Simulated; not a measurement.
# Cr4Si2O8, PBE: a self-consistent calculation at fixed positions

Program: an electronic-structure code (development build), plane waves with its own PAW datasets. The cell matches entry 9006640 of the Crystallography Open Database, at 1.020 times its volume per atom.

## Input

Lengths are in Å, energies in eV and positions fractional. Keys for the starting density, mixing and convergence are left out.

```yaml
crystal:
  lattice:
    - [-2.868979, 0.0, 4.823841]
    - [2.868979, 0.0, 4.823841]
    - [2.868979, 5.619233, 0.0]
  atoms:
    - { symbol: Cr, position: [0.48166, 0.48166, 0.25] }
    - { symbol: Cr, position: [0.76834, 0.76834, 0.25] }
    - { symbol: Cr, position: [0.51834, 0.51834, 0.75] }
    - { symbol: Cr, position: [0.23166, 0.23166, 0.75] }
    - { symbol: Si, position: [0.125, 0.125, 0.25] }
    - { symbol: Si, position: [0.875, 0.875, 0.75] }
    - { symbol: O, position: [0.32268, 0.13702, 0.09838] }
    - { symbol: O, position: [0.13702, 0.32268, 0.40162] }
    - { symbol: O, position: [0.2646, 0.7757, 0.40162] }
    - { symbol: O, position: [0.7757, 0.2646, 0.09838] }
    - { symbol: O, position: [0.67732, 0.86298, 0.90162] }
    - { symbol: O, position: [0.86298, 0.67732, 0.59838] }
    - { symbol: O, position: [0.7354, 0.2243, 0.59838] }
    - { symbol: O, position: [0.2243, 0.7354, 0.90162] }
kpoints:
  mp_grid: { grid: [4, 4, 3], shift: [0.5, 0.5, 0.5] }
magnetization:
  spin_polarized: false
scf:
  occupations: { method: fermi_dirac }
  lower_state_search: "off"
hamiltonian:
  pseudopotentials: { kind: paw }
  xc: pbe
basis:
  ecutwfc: 420
```

## Result

- Free energy: -19322.2620 eV per cell, -1380.1616 eV per atom (its zero depends on the PAW datasets)
- Energy extrapolated to zero smearing: -19321.9152 eV per cell
- Valence electrons: 112
- k-points at the start of the run: 16
- Spin: not polarised

Electrons near each atom are the smooth valence density's integral over a sphere (radii in Å: Cr 1.40, Si 1.40, O 0.95). The spheres may overlap, only waves up to 11 Å⁻¹ are summed, and the values aren't ionic charges.

| Atom | Electrons |
|---|---|
| Cr 1 | 13.36 |
| Cr 2 | 13.36 |
| Cr 3 | 13.36 |
| Cr 4 | 13.36 |
| Si 5 | 7.08 |
| Si 6 | 7.08 |
| O 7 | 5.82 |
| O 8 | 5.82 |
| O 9 | 5.82 |
| O 10 | 5.82 |
| O 11 | 5.82 |
| O 12 | 5.82 |
| O 13 | 5.82 |
| O 14 | 5.82 |

Long-wave Fourier components of the smooth valence density, as its integral over the cell times exp(-iG·r), in electrons:

| h k l | d, Å | Re | Im |
|---|---|---|---|
| 0 1 0 | 4.516 | -14.2 | 0.00 |
| 0 1 1 | 4.516 | 14.2 | 0.00 |
| 1 0 0 | 4.516 | -14.2 | 0.00 |
| 1 0 -1 | 4.516 | -14.2 | 0.00 |
| 1 1 1 | 3.660 | 0.48 | 0.00 |
| 1 1 -1 | 3.660 | -0.48 | 0.00 |
| 0 1 2 | 2.983 | 0.47 | 0.00 |
| 0 1 -1 | 2.983 | -0.47 | 0.00 |
| 1 0 1 | 2.983 | 0.47 | 0.00 |
| 1 0 -2 | 2.983 | 0.47 | 0.00 |
| 0 0 2 | 2.810 | -26.3 | 0.00 |
| 1 2 0 | 2.722 | -27.7 | 0.00 |
| 1 2 1 | 2.722 | -27.7 | 0.00 |
| 2 1 0 | 2.722 | -27.7 | 0.00 |

This state isn't known to be the ground state.
